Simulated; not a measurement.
# F6YCs2Na, a composed functional: a self-consistent calculation at fixed positions

Program: an electronic-structure code (development build), plane waves with its own PAW datasets. The cell is a known structure type with other elements put in, at an estimated volume, with no exact symmetry. It was generated, and needn't be a real material.

## Input

Lengths are in Å, energies in eV and positions fractional. Keys for the starting density, mixing and convergence are left out.

```yaml
crystal:
  lattice:
    - [-0.01686884, 4.48544173, 4.70026809]
    - [4.39822078, 0.02234879, 4.66104945]
    - [4.41971462, 4.46771794, 0.00085495]
  atoms:
    - { symbol: F, position: [0.769872, 0.267414, 0.247864] }
    - { symbol: F, position: [0.255464, 0.783619, 0.199713] }
    - { symbol: F, position: [0.245583, 0.735673, 0.755539] }
    - { symbol: F, position: [0.744345, 0.254684, 0.752047] }
    - { symbol: F, position: [0.277448, 0.267473, 0.7323] }
    - { symbol: F, position: [0.752145, 0.728494, 0.294169] }
    - { symbol: "Y", position: [0.005244, 0.004254, 0.998932] }
    - { symbol: Cs, position: [0.217876, 0.241651, 0.272316] }
    - { symbol: Cs, position: [0.760471, 0.745731, 0.761511] }
    - { symbol: Na, position: [0.521418, 0.464403, 0.494526] }
kpoints:
  mp_grid: { grid: [4, 4, 4], shift: [0.0, 0.0, 0.5] }
magnetization:
  spin_polarized: false
scf:
  occupations: { method: fermi_dirac }
  lower_state_search: "off"
hamiltonian:
  pseudopotentials: { kind: paw }
  xc: { exchange: { pbe: 0.73, slater: 0.27 }, correlation: pbesol }
basis:
  ecutwfc: 420
```

## Result

- Free energy: -21370.9200 eV per cell, -2137.0920 eV per atom (its zero depends on the PAW datasets)
- Energy extrapolated to zero smearing: -21370.9200 eV per cell
- Valence electrons: 80
- k-points at the start of the run: 32
- Spin: not polarised

Electrons near each atom are the smooth valence density's integral over a sphere (radii in Å: F 0.96, Y 1.40, Cs 1.40, Na 1.40). The spheres may overlap, only waves up to 11 Å⁻¹ are summed, and the values aren't ionic charges.

| Atom | Electrons |
|---|---|
| F 1 | 6.71 |
| F 2 | 6.72 |
| F 3 | 6.67 |
| F 4 | 6.69 |
| F 5 | 6.67 |
| F 6 | 6.66 |
| Y 7 | 8.92 |
| Cs 8 | 6.70 |
| Cs 9 | 6.69 |
| Na 10 | 8.74 |

Long-wave Fourier components of the smooth valence density, as its integral over the cell times exp(-iG·r), in electrons:

| h k l | d, Å | Re | Im |
|---|---|---|---|
| 1 0 0 | 5.243 | 1.26 | 0.96 |
| 1 1 1 | 5.218 | -2.81 | -1.15 |
| 0 0 1 | 5.217 | -0.41 | 0.42 |
| 0 1 0 | 5.184 | -1.33 | -2.12 |
| 1 1 0 | 4.680 | 17.1 | -2.19 |
| 1 0 1 | 4.465 | 17.2 | -5.50 |
| 0 1 1 | 4.417 | 16.9 | 2.23 |
| 2 1 1 | 3.245 | 7.77 | 1.12 |
| 1 0 -1 | 3.226 | 7.72 | -1.35 |
| 0 1 -1 | 3.217 | 8.96 | 4.06 |
| 1 2 1 | 3.199 | 7.80 | 3.74 |
| 1 1 2 | 3.142 | 7.39 | -3.74 |
| 1 -1 0 | 3.139 | 7.07 | -4.38 |
| 2 1 0 | 2.808 | 0.89 | -0.96 |

This state isn't known to be the ground state.
